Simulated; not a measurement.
# N2CeSr, a composed functional: a self-consistent calculation at fixed positions

Program: an electronic-structure code (development build), plane waves with its own PAW datasets. The cell is strained, with displaced atoms. It was generated, and needn't be a real material.

## Input

Lengths are in Å, energies in eV and positions fractional. Keys for the starting density, mixing and convergence are left out.

```yaml
crystal:
  lattice:
    - [1.847625, 3.195339, -0.013928]
    - [-1.771582, 3.151436, 0.002849]
    - [-1.824658, 1.025269, 6.000472]
  atoms:
    - { symbol: "N", position: [0.257466, 0.533436, 0.716588], spin: 0.0 }
    - { symbol: "N", position: [0.73261, 0.498249, 0.278694], spin: 0.0 }
    - { symbol: Ce, position: [0.499641, 0.988483, 0.499519], spin: 1.0 }
    - { symbol: Sr, position: [0.000582, 0.994176, 0.020436], spin: 0.0 }
kpoints:
  mp_grid: { grid: [4, 4, 2], shift: [0, 0, 0] }
magnetization:
  spin_polarized: true
scf:
  occupations: { method: fermi_dirac, width: 0.0279 }
hamiltonian:
  pseudopotentials: { kind: paw }
  xc: { exchange: pbe, correlation: pbe, exx: { coeff: 0.225 } }
basis:
  ecutwfc: 420
```

## Result

The hybrid ran on the mesh above. Its free energy and density were then corrected to a 6×6×3 mesh, by adding the change that a PBE run showed between the two meshes.

- Free energy: -10896.0605 eV per cell, -2724.0151 eV per atom (its zero depends on the PAW datasets)
- Valence electrons: 32
- k-points at the start of the run: 20
- Spin: collinear, with every site's spin moment under 0.01 μB

Electrons near each atom are the smooth valence density's integral over a sphere (radii in Å: N 1.02, Ce 1.40, Sr 1.40). The spheres may overlap, only waves up to 11 Å⁻¹ are summed, and the values aren't ionic charges.

| Atom | Electrons |
|---|---|
| N 1 | 4.75 |
| N 2 | 4.81 |
| Ce 3 | 9.31 |
| Sr 4 | 8.16 |

Long-wave Fourier components of the smooth valence density, as its integral over the cell times exp(-iG·r), in electrons:

| h k l | d, Å | Re | Im |
|---|---|---|---|
| 0 0 1 | 5.994 | -3.12 | -1.05 |
| 1 1 0 | 3.126 | 1.57 | -0.33 |
| 1 0 0 | 3.123 | -0.44 | -0.02 |
| 0 1 1 | 3.069 | 0.82 | -0.83 |
| 1 0 -1 | 3.004 | 2.28 | 0.47 |
| 0 0 2 | 2.997 | 2.41 | -1.34 |
| 1 1 1 | 2.989 | 2.00 | 0.29 |
| 0 1 0 | 2.934 | 1.98 | 1.18 |
| 1 1 -1 | 2.596 | 12.8 | 0.36 |
| 1 0 1 | 2.582 | 13.2 | -0.18 |
| 0 1 2 | 2.566 | 12.8 | -0.98 |
| 1 0 -2 | 2.392 | 3.02 | 0.83 |
| 1 1 2 | 2.375 | 1.68 | -0.98 |
| 0 1 -1 | 2.346 | 2.24 | 0.14 |

This state isn't known to be the ground state. An open f shell has many self-consistent states, and a run often ends in a higher one.
